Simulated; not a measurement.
# Mn2O6Y2, PBE +U: a self-consistent calculation at fixed positions

Program: an electronic-structure code (development build), plane waves with its own PAW datasets. The cell is a known structure type with other elements put in, at an estimated volume. It was generated, and needn't be a real material.

## Input

Lengths are in Å, energies in eV and positions fractional. Keys for the starting density, mixing and convergence are left out.

```yaml
crystal:
  lattice:
    - [3.94276413, 0.0, 0.0]
    - [0.0, 3.94276413, 0.0]
    - [0.0, 0.0, 7.88552826]
  atoms:
    - { symbol: Mn, position: [0.0, 0.0, 0.0], spin: 4.5 }
    - { symbol: Mn, position: [0.0, 0.0, 0.5], spin: 4.5 }
    - { symbol: O, position: [0.5, 0.0, 0.0] }
    - { symbol: O, position: [0.5, 0.0, 0.5] }
    - { symbol: O, position: [0.0, 0.5, 0.0] }
    - { symbol: O, position: [0.0, 0.5, 0.5] }
    - { symbol: O, position: [0.0, 0.0, 0.25] }
    - { symbol: O, position: [0.0, 0.0, 0.75] }
    - { symbol: "Y", position: [0.5, 0.5, 0.25] }
    - { symbol: "Y", position: [0.5, 0.5, 0.75] }
kpoints:
  mp_grid: { grid: [5, 5, 3], shift: [0.0, 0.0, 0.5] }
magnetization:
  spin_polarized: true
scf:
  occupations: { method: fermi_dirac, width: 0.0906 }
hamiltonian:
  pseudopotentials: { kind: paw }
  xc: pbe
  hubbard:
    sites: [{ species: Mn, l: d, u_eff: 6.61 }]
    projectors: all-electron-ortho-atomic
basis:
  ecutwfc: 420
```

## Result

- Free energy: -18902.2352 eV per cell, -1890.2235 eV per atom (its zero depends on the PAW datasets)
- Energy extrapolated to zero smearing: -18902.2125 eV per cell
- Valence electrons: 88
- k-points at the start of the run: 12
- Spin: collinear
- Total spin moment of the cell: about 8.0 μB

Electrons near each atom are the smooth valence density's integral over a sphere (radii in Å: Mn 1.40, O 0.95, Y 1.40). The spheres may overlap, only waves up to 11 Å⁻¹ are summed, and the values aren't ionic charges. The spin moments are the program's own, from other spheres that don't overlap.

| Atom | Electrons | Spin moment, μB |
|---|---|---|
| Mn 1 | 15.22 | 3.63 |
| Mn 2 | 15.22 | 3.63 |
| O 3 | 5.68 | -0.08 |
| O 4 | 5.68 | -0.08 |
| O 5 | 5.68 | -0.08 |
| O 6 | 5.68 | -0.08 |
| O 7 | 5.68 | -0.09 |
| O 8 | 5.68 | -0.09 |
| Y 9 | 8.51 | 0.02 |
| Y 10 | 8.51 | 0.02 |

Long-wave Fourier components of the smooth valence density, as the integral over the cell of the density times exp(-iG·r), in electrons:

| h k l | d, Å | Re | Im |
|---|---|---|---|
| 0 0 2 | 3.943 | 20.5 | 0.00 |
| 0 1 0 | 3.943 | 20.5 | 0.00 |
| 1 0 0 | 3.943 | 20.5 | 0.00 |
| 0 1 2 | 2.788 | 20.4 | 0.00 |
| 0 1 -2 | 2.788 | 20.4 | 0.00 |
| 1 0 2 | 2.788 | 20.4 | 0.00 |
| 1 0 -2 | 2.788 | 20.4 | 0.00 |
| 1 1 0 | 2.788 | 20.4 | 0.00 |
| 1 -1 0 | 2.788 | 20.4 | 0.00 |
| 1 1 2 | 2.276 | -11.6 | 0.00 |
| 1 1 -2 | 2.276 | -11.6 | 0.00 |
| 1 -1 2 | 2.276 | -11.6 | 0.00 |
| 1 -1 -2 | 2.276 | -11.6 | 0.00 |
| 0 0 4 | 1.971 | 38.0 | 0.00 |

This state isn't known to be the ground state.
